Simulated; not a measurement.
# Fe2O6Ba2, PBE +U: a self-consistent calculation at fixed positions

Program: an electronic-structure code (development build), plane waves with its own PAW datasets. The cell matches entry 4124844 of the Crystallography Open Database, at 0.984 times its volume per atom.

## Input

Lengths are in Å, energies in eV and positions fractional. Keys for the starting density, mixing and convergence are left out.

```yaml
crystal:
  lattice:
    - [3.99847179, 0.0, 0.0]
    - [0.0, 7.99694358, 0.0]
    - [0.0, 0.0, 3.99847179]
  atoms:
    - { symbol: Fe, position: [0.5, 0.25, 0.5] }
    - { symbol: Fe, position: [0.5, 0.75, 0.5] }
    - { symbol: O, position: [0.5, 0.25, 0.0] }
    - { symbol: O, position: [0.5, 0.75, 0.0] }
    - { symbol: O, position: [0.0, 0.25, 0.5] }
    - { symbol: O, position: [0.0, 0.75, 0.5] }
    - { symbol: O, position: [0.5, 0.0, 0.5] }
    - { symbol: O, position: [0.5, 0.5, 0.5] }
    - { symbol: Ba, position: [0.0, 0.0, 0.0] }
    - { symbol: Ba, position: [0.0, 0.5, 0.0] }
kpoints:
  mp_grid: { grid: [5, 3, 5], shift: [0.0, 0.5, 0.0] }
magnetization:
  spin_polarized: true
scf:
  occupations: { method: fermi_dirac, width: 0.011 }
hamiltonian:
  pseudopotentials: { kind: paw }
  xc: pbe
  hubbard:
    projectors: all-electron-ortho-atomic
    sites: [{ species: Fe, l: d, u_eff: 2.38 }]
basis:
  ecutwfc: 420
```

## Result

- Free energy: -24265.8225 eV per cell, -2426.5823 eV per atom (its zero depends on the PAW datasets)
- Energy extrapolated to zero smearing: -24265.8216 eV per cell
- Valence electrons: 88
- k-points at the start of the run: 12
- Spin: collinear
- Total spin moment of the cell: about 8.0 μB

Electrons near each atom are the smooth valence density's integral over a sphere (radii in Å: Fe 1.40, O 0.95, Ba 1.40). The spheres may overlap, only waves up to 11 Å⁻¹ are summed, and the values aren't ionic charges. The spin moments are the program's own, from other spheres that don't overlap.

| Atom | Electrons | Spin moment, μB |
|---|---|---|
| Fe 1 | 15.92 | 3.38 |
| Fe 2 | 15.92 | 3.38 |
| O 3 | 5.63 | 0.10 |
| O 4 | 5.63 | 0.10 |
| O 5 | 5.63 | 0.10 |
| O 6 | 5.63 | 0.10 |
| O 7 | 5.62 | 0.08 |
| O 8 | 5.62 | 0.08 |
| Ba 9 | 7.42 | 0.01 |
| Ba 10 | 7.42 | 0.01 |

Long-wave Fourier components of the smooth valence density, as its integral over the cell times exp(-iG·r), in electrons:

| h k l | d, Å | Re | Im |
|---|---|---|---|
| 0 0 1 | 3.998 | -25.1 | 0.00 |
| 0 2 0 | 3.998 | -25.1 | 0.00 |
| 1 0 0 | 3.998 | -25.1 | 0.00 |
| 0 2 1 | 2.827 | 19.0 | 0.00 |
| 0 2 -1 | 2.827 | 19.0 | 0.00 |
| 1 0 1 | 2.827 | 19.0 | 0.00 |
| 1 0 -1 | 2.827 | 19.0 | 0.00 |
| 1 2 0 | 2.827 | 19.0 | 0.00 |
| 1 -2 0 | 2.827 | 19.0 | 0.00 |
| 1 2 1 | 2.308 | 6.32 | 0.00 |
| 1 2 -1 | 2.308 | 6.32 | 0.00 |
| 1 -2 1 | 2.308 | 6.32 | 0.00 |
| 1 -2 -1 | 2.308 | 6.32 | 0.00 |
| 0 0 2 | 1.999 | 36.5 | 0.00 |

This state isn't known to be the ground state.
